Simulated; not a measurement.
# GeSe, r2SCAN: a self-consistent calculation at fixed positions

Program: an electronic-structure code (development build), plane waves with its own PAW datasets. The cell is a known structure type with other elements put in, at an estimated volume. It was generated, and needn't be a real material.

## Input

Lengths are in Å, energies in eV and positions fractional. Keys for the starting density, mixing and convergence are left out.

```yaml
crystal:
  lattice:
    - [4.012743, 2.316758, 3.40063]
    - [-4.012743, 2.316758, 3.40063]
    - [0.0, -4.633516, 3.40063]
  atoms:
    - { symbol: Ge, position: [0.2383, 0.2383, 0.2383] }
    - { symbol: Se, position: [0.7617, 0.7617, 0.7617] }
kpoints:
  mp_grid: { grid: [3, 3, 3], shift: [0.0, 0.0, 0.0] }
magnetization:
  spin_polarized: false
scf:
  occupations: { method: fermi_dirac, width: 0.128 }
  lower_state_search: "off"
hamiltonian:
  pseudopotentials: { kind: paw }
  xc: r2scan
basis:
  ecutwfc: 500
```

## Result

- Free energy: -9774.5488 eV per cell, -4887.2744 eV per atom (its zero depends on the PAW datasets)
- Energy extrapolated to zero smearing: -9774.3455 eV per cell
- Valence electrons: 30
- k-points at the start of the run: 6
- Spin: not polarised

Electrons near each atom are the smooth valence density's integral over a sphere (radii in Å: Ge 1.40, Se 1.40). The spheres may overlap, only waves up to 11 Å⁻¹ are summed, and the values aren't ionic charges.

| Atom | Electrons |
|---|---|
| Ge 1 | 12.11 |
| Se 2 | 14.57 |

Long-wave Fourier components of the smooth valence density, as the integral over the cell of the density times exp(-iG·r), in electrons:

| h k l | d, Å | Re | Im |
|---|---|---|---|
| 0 0 1 | 5.744 | 1.95 | 2.29 |
| 0 1 0 | 5.744 | 1.95 | 2.29 |
| 1 0 0 | 5.744 | 1.95 | 2.29 |
| 0 1 1 | 4.112 | -23.4 | 0.28 |
| 1 0 1 | 4.112 | -23.4 | 0.28 |
| 1 1 0 | 4.112 | -23.4 | 0.28 |
| 0 1 -1 | 4.013 | 23.4 | 0.00 |
| 1 0 -1 | 4.013 | 23.4 | 0.00 |
| 1 -1 0 | 4.013 | 23.4 | 0.00 |
| 1 1 1 | 3.401 | -4.75 | -1.43 |
| 1 -1 1 | 3.289 | 1.56 | 1.39 |
| 1 -1 -1 | 3.289 | 1.56 | -1.39 |
| 1 1 -1 | 3.289 | 1.56 | 1.39 |
| 0 0 2 | 2.872 | -19.6 | 0.17 |

This state isn't known to be the ground state.
